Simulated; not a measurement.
# Mg2Sm4O8, PBE: a self-consistent calculation at fixed positions

Program: an electronic-structure code (development build), plane waves with its own PAW datasets. The cell is a known structure type with other elements put in, at an estimated volume. It was generated, and needn't be a real material.

## Input

Lengths are in Å, energies in eV and positions fractional. Keys for the starting density, mixing and convergence are left out.

```yaml
crystal:
  lattice:
    - [0.0, 4.496722, 4.496722]
    - [4.496722, 0.0, 4.496722]
    - [4.496722, 4.496722, 0.0]
  atoms:
    - { symbol: Mg, position: [0.125, 0.125, 0.125] }
    - { symbol: Mg, position: [0.875, 0.875, 0.875] }
    - { symbol: Sm, position: [0.5, 0.5, 0.5] }
    - { symbol: Sm, position: [0.0, 0.5, 0.5] }
    - { symbol: Sm, position: [0.5, 0.5, 0.0] }
    - { symbol: Sm, position: [0.5, 0.0, 0.5] }
    - { symbol: O, position: [0.2633, 0.2633, 0.2633] }
    - { symbol: O, position: [0.2899, 0.7367, 0.7367] }
    - { symbol: O, position: [0.2633, 0.2633, 0.7101] }
    - { symbol: O, position: [0.7367, 0.2899, 0.7367] }
    - { symbol: O, position: [0.7101, 0.2633, 0.2633] }
    - { symbol: O, position: [0.7367, 0.7367, 0.7367] }
    - { symbol: O, position: [0.2633, 0.7101, 0.2633] }
    - { symbol: O, position: [0.7367, 0.7367, 0.2899] }
kpoints:
  mp_grid: { grid: [4, 4, 4], shift: [0.0, 0.0, 0.0] }
magnetization:
  spin_polarized: false
scf:
  occupations: { method: fermi_dirac }
  lower_state_search: "off"
hamiltonian:
  pseudopotentials: { kind: paw }
  xc: pbe
basis:
  ecutwfc: 420
```

## Result

- Free energy: -41363.5297 eV per cell, -2954.5378 eV per atom (its zero depends on the PAW datasets)
- Energy extrapolated to zero smearing: -41362.4718 eV per cell
- Valence electrons: 132
- k-points at the start of the run: 8
- Spin: not polarised

Electrons near each atom are the smooth valence density's integral over a sphere (radii in Å: Mg 1.40, Sm 1.40, O 0.95). The spheres may overlap, only waves up to 11 Å⁻¹ are summed, and the values aren't ionic charges.

| Atom | Electrons |
|---|---|
| Mg 1 | 9.01 |
| Mg 2 | 9.01 |
| Sm 3 | 14.51 |
| Sm 4 | 14.51 |
| Sm 5 | 14.51 |
| Sm 6 | 14.51 |
| O 7 | 5.81 |
| O 8 | 5.81 |
| O 9 | 5.81 |
| O 10 | 5.81 |
| O 11 | 5.81 |
| O 12 | 5.81 |
| O 13 | 5.81 |
| O 14 | 5.81 |

Long-wave Fourier components of the smooth valence density, as its integral over the cell times exp(-iG·r), in electrons:

| h k l | d, Å | Re | Im |
|---|---|---|---|
| 0 0 1 | 5.192 | -18.8 | 0.00 |
| 0 1 0 | 5.192 | -18.8 | 0.00 |
| 1 0 0 | 5.192 | -18.8 | 0.00 |
| 1 1 1 | 5.192 | 18.8 | 0.00 |
| 0 1 -1 | 3.180 | 15.5 | 0.00 |
| 1 0 -1 | 3.180 | 15.5 | 0.00 |
| 1 1 2 | 3.180 | -15.5 | 0.00 |
| 1 -1 0 | 3.180 | 15.5 | 0.00 |
| 1 2 1 | 3.180 | -15.5 | 0.00 |
| 2 1 1 | 3.180 | -15.5 | 0.00 |
| 0 1 2 | 2.712 | -23.8 | 0.00 |
| 0 2 1 | 2.712 | -23.8 | 0.00 |
| 1 0 2 | 2.712 | -23.8 | 0.00 |
| 1 1 -1 | 2.712 | 23.8 | 0.00 |

This state isn't known to be the ground state.
